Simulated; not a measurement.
# O3NiYb, r2SCAN with spin-orbit coupling: a self-consistent calculation at fixed positions

Program: an electronic-structure code (development build), plane waves with its own PAW datasets. The cell is a known structure type with other elements put in, at an estimated volume. It was generated, and needn't be a real material.

## Input

Lengths are in Å, energies in eV and positions fractional. Keys for the starting density, mixing and convergence are left out.

```yaml
crystal:
  lattice:
    - [3.744184, 0.0, 0.0]
    - [0.0, 3.744184, 0.0]
    - [0.0, 0.0, 3.744184]
  atoms:
    - { symbol: O, position: [0.5, 0.5, 0.0] }
    - { symbol: O, position: [0.0, 0.5, 0.5] }
    - { symbol: O, position: [0.5, 0.0, 0.5] }
    - { symbol: Ni, position: [0.5, 0.5, 0.5], spin: 2, spin_axis: [0.27027, 0.87399, 0.40385] }
    - { symbol: Yb, position: [0.0, 0.0, 0.0], spin: 1, spin_axis: [0.27027, 0.87399, 0.40385] }
kpoints:
  mp_grid: { grid: [5, 5, 5], shift: [0.5, 0.5, 0.5] }
magnetization:
  noncollinear: true
  spin_orbit: true
scf:
  occupations: { method: methfessel_paxton, width: 0.1568 }
hamiltonian:
  pseudopotentials: { kind: paw_fr }
  xc: r2scan
basis:
  ecutwfc: 500
```

## Result

- Free energy: -21333.9563 eV per cell, -4266.7913 eV per atom (its zero depends on the PAW datasets)
- Energy extrapolated to zero smearing: -21333.9565 eV per cell
- Valence electrons: 60
- k-points at the start of the run: 63
- Spin: spinor wavefunctions
- Total spin moment of the cell: about (0.4, 1.4, 0.7) μB

Electrons near each atom are the smooth valence density's integral over a sphere (radii in Å: O 0.95, Ni 1.38, Yb 1.40). The spheres may overlap, only waves up to 11 Å⁻¹ are summed, and the values aren't ionic charges. The spin moments are the program's own, under a smooth weight round each atom that overlaps its neighbours', so an atom can show some of a neighbour's spin and they needn't add up to the total.

| Atom | Electrons | Spin moment (x, y, z), μB |
|---|---|---|
| O 1 | 5.75 | 0.02, 0.08, 0.04 |
| O 2 | 5.74 | 0.04, 0.11, 0.05 |
| O 3 | 5.74 | 0.04, 0.11, 0.05 |
| Ni 4 | 19.09 | 0.24, 0.78, 0.36 |
| Yb 5 | 21.73 | 0.17, 0.56, 0.26 |

Long-wave Fourier components of the smooth valence density, as its integral over the cell times exp(-iG·r), in electrons:

| h k l | d, Å | Re | Im |
|---|---|---|---|
| 0 0 1 | 3.744 | -1.44 | 0.00 |
| 0 1 0 | 3.744 | -1.46 | 0.00 |
| 1 0 0 | 3.744 | -1.46 | 0.00 |
| 0 1 1 | 2.647 | 23.4 | 0.00 |
| 0 1 -1 | 2.647 | 23.4 | 0.00 |
| 1 0 1 | 2.647 | 23.4 | 0.00 |
| 1 0 -1 | 2.647 | 23.4 | 0.00 |
| 1 1 0 | 2.647 | 23.5 | 0.00 |
| 1 -1 0 | 2.647 | 23.5 | 0.00 |
| 1 1 1 | 2.162 | 11.8 | 0.00 |
| 1 1 -1 | 2.162 | 11.8 | 0.00 |
| 1 -1 1 | 2.162 | 11.8 | 0.00 |
| 1 -1 -1 | 2.162 | 11.8 | 0.00 |
| 0 0 2 | 1.872 | 29.0 | 0.00 |

This state isn't known to be the ground state.
